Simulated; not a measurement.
# Tb4Si8Co4, a composed functional: a self-consistent calculation at fixed positions

Program: an electronic-structure code (development build), plane waves with its own PAW datasets. The cell is a slab in vacuum. It was generated, and needn't be a real material.

## Input

Lengths are in Å, energies in eV and positions fractional. Keys for the starting density, mixing and convergence are left out.

```yaml
crystal:
  lattice:
    - [4.149744, 0.0, 0.0]
    - [-2.286867, 8.246495, 0.0]
    - [0.0, 0.0, 20.963116]
  atoms:
    - { symbol: Tb, position: [0.851074, 0.789471, 0.151887] }
    - { symbol: Tb, position: [0.837824, 0.781505, 0.337894] }
    - { symbol: Tb, position: [0.104563, 0.199422, 0.042949] }
    - { symbol: Tb, position: [0.067125, 0.233039, 0.243446] }
    - { symbol: Si, position: [0.754811, 0.466374, 0.052096] }
    - { symbol: Si, position: [0.698657, 0.488375, 0.24506] }
    - { symbol: Si, position: [0.261238, 0.512618, 0.148026] }
    - { symbol: Si, position: [0.237696, 0.491068, 0.327145] }
    - { symbol: Si, position: [0.542985, 0.087207, 0.143233] }
    - { symbol: Si, position: [0.50127, 0.082892, 0.339905] }
    - { symbol: Si, position: [0.424313, 0.927443, 0.049176] }
    - { symbol: Si, position: [0.415946, 0.89274, 0.24048] }
    - { symbol: Co, position: [0.315267, 0.646733, 0.0485] }
    - { symbol: Co, position: [0.303938, 0.624476, 0.241358] }
    - { symbol: Co, position: [0.651253, 0.356939, 0.144855] }
    - { symbol: Co, position: [0.626972, 0.351119, 0.342266] }
kpoints:
  mp_grid: { grid: [5, 3, 1], shift: [0.5, 0.0, 0.0] }
magnetization:
  spin_polarized: false
scf:
  occupations: { method: fermi_dirac, width: 0.0339 }
  lower_state_search: "off"
hamiltonian:
  pseudopotentials: { kind: paw }
  xc: { exchange: { pbe: 0.46, slater: 0.54 }, correlation: pbe }
basis:
  ecutwfc: 420
```

## Result

- Free energy: -64353.8426 eV per cell, -4022.1152 eV per atom (its zero depends on the PAW datasets)
- Energy extrapolated to zero smearing: -64353.4084 eV per cell
- Valence electrons: 176
- k-points at the start of the run: 8
- Spin: not polarised

Electrons near each atom are the smooth valence density's integral over a sphere (radii in Å: Tb 1.40, Si 1.40, Co 1.39). The spheres may overlap, only waves up to 11 Å⁻¹ are summed, and the values aren't ionic charges.

| Atom | Electrons |
|---|---|
| Tb 1 | 16.87 |
| Tb 2 | 16.81 |
| Tb 3 | 16.82 |
| Tb 4 | 16.92 |
| Si 5 | 3.36 |
| Si 6 | 3.69 |
| Si 7 | 3.63 |
| Si 8 | 3.69 |
| Si 9 | 3.45 |
| Si 10 | 3.17 |
| Si 11 | 3.24 |
| Si 12 | 3.42 |
| Co 13 | 16.55 |
| Co 14 | 17.50 |
| Co 15 | 17.19 |
| Co 16 | 16.83 |

Long-wave Fourier components of the smooth valence density, as the integral over the cell of the density times exp(-iG·r), in electrons:

| h k l | d, Å | Re | Im |
|---|---|---|---|
| 0 0 1 | 20.963 | 46.6 | -128 |
| 0 0 2 | 10.482 | -37.1 | -29.6 |
| 0 1 0 | 8.246 | -28.1 | -2.04 |
| 0 1 1 | 7.674 | -5.15 | 20.2 |
| 0 1 -1 | 7.674 | -5.45 | -24.8 |
| 0 0 3 | 6.988 | 21.7 | -8.83 |
| 0 1 2 | 6.481 | 10.9 | 1.79 |
| 0 1 -2 | 6.481 | 10.7 | -6.61 |
| 0 1 3 | 5.331 | -1.18 | -5.73 |
| 0 1 -3 | 5.331 | -2.02 | -0.94 |
| 0 0 4 | 5.241 | -2.78 | -35.3 |
| 0 1 4 | 4.423 | -2.92 | -0.46 |
| 0 1 -4 | 4.423 | 1.23 | -9.87 |
| 0 0 5 | 4.193 | -1.84 | -1.16 |

This state isn't known to be the ground state. Spin polarisation was switched off, and a magnetic state may lie much lower.
